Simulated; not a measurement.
# N2C3H7Cl, r2SCAN: a self-consistent calculation at fixed positions

Program: an electronic-structure code (development build), plane waves with its own PAW datasets. The system is an isolated atom, molecule or cluster in a periodic box.

## Input

Lengths are in Å, energies in eV and positions fractional. Keys for the starting density, mixing and convergence are left out.

```yaml
crystal:
  lattice:
    - [12.45155, 0.0, 0.0]
    - [0.0, 15.028387, 0.0]
    - [0.0, 0.0, 13.027953]
  atoms:
    - { symbol: "N", position: [0.589942578, 0.638836496, 0.402005457] }
    - { symbol: "N", position: [0.595545891, 0.55109162, 0.435972262] }
    - { symbol: C, position: [0.53954883, 0.533326674, 0.510946022] }
    - { symbol: C, position: [0.536734014, 0.436359009, 0.549518692] }
    - { symbol: C, position: [0.455462812, 0.381963995, 0.498761903] }
    - { symbol: H, position: [0.616323849, 0.682110748, 0.452910936] }
    - { symbol: H, position: [0.518036079, 0.655125282, 0.38866707] }
    - { symbol: H, position: [0.494894023, 0.581326899, 0.547349832] }
    - { symbol: H, position: [0.521814936, 0.434976058, 0.633299062] }
    - { symbol: H, position: [0.615913382, 0.407832272, 0.541212303] }
    - { symbol: H, position: [0.383676151, 0.41290166, 0.488242982] }
    - { symbol: H, position: [0.449251564, 0.317889252, 0.53656645] }
    - { symbol: Cl, position: [0.500206342, 0.352439575, 0.366700938] }
kpoints:
  mp_grid: { grid: [1, 1, 1], shift: [0.0, 0.0, 0.0] }
magnetization:
  spin_polarized: false
scf:
  occupations: { method: fermi_dirac }
  lower_state_search: "off"
hamiltonian:
  pseudopotentials: { kind: paw }
  xc: r2scan
basis:
  ecutwfc: 500
```

## Result

- Free energy: -2719.1146 eV per cell, -209.1627 eV per atom (its zero depends on the PAW datasets)
- Energy extrapolated to zero smearing: -2719.1146 eV per cell
- Valence electrons: 36
- k-points at the start of the run: 1
- Spin: not polarised

Electrons near each atom are the smooth valence density's integral over a sphere (radii in Å: N 1.02, C 1.06, H 0.66, Cl 1.28). The spheres may overlap, only waves up to 11 Å⁻¹ are summed, and the values aren't ionic charges.

| Atom | Electrons |
|---|---|
| N 1 | 5.69 |
| N 2 | 5.60 |
| C 3 | 5.03 |
| C 4 | 4.75 |
| C 5 | 4.60 |
| H 6 | 1.03 |
| H 7 | 1.12 |
| H 8 | 0.96 |
| H 9 | 0.86 |
| H 10 | 0.89 |
| H 11 | 0.98 |
| H 12 | 0.89 |
| Cl 13 | 6.28 |

Long-wave Fourier components of the smooth valence density, as its integral over the cell times exp(-iG·r), in electrons:

| h k l | d, Å | Re | Im |
|---|---|---|---|
| 0 1 0 | 15.028 | -27.0 | -3.69 |
| 0 0 1 | 13.028 | -30.4 | -8.17 |
| 1 0 0 | 12.451 | -32.0 | 6.89 |
| 0 1 1 | 9.844 | 23.6 | 7.34 |
| 0 1 -1 | 9.844 | 23.0 | -2.17 |
| 1 1 0 | 9.588 | 19.7 | -1.48 |
| 1 -1 0 | 9.588 | 28.3 | -9.77 |
| 1 0 1 | 9.002 | 29.4 | 1.25 |
| 1 0 -1 | 9.002 | 24.6 | -12.9 |
| 1 1 1 | 7.722 | -18.4 | -0.19 |
| 1 1 -1 | 7.722 | -15.5 | 3.94 |
| 1 -1 1 | 7.722 | -26.1 | 1.84 |
| 1 -1 -1 | 7.722 | -22.5 | 13.7 |
| 0 2 0 | 7.514 | 7.82 | 4.06 |

This state isn't known to be the ground state.
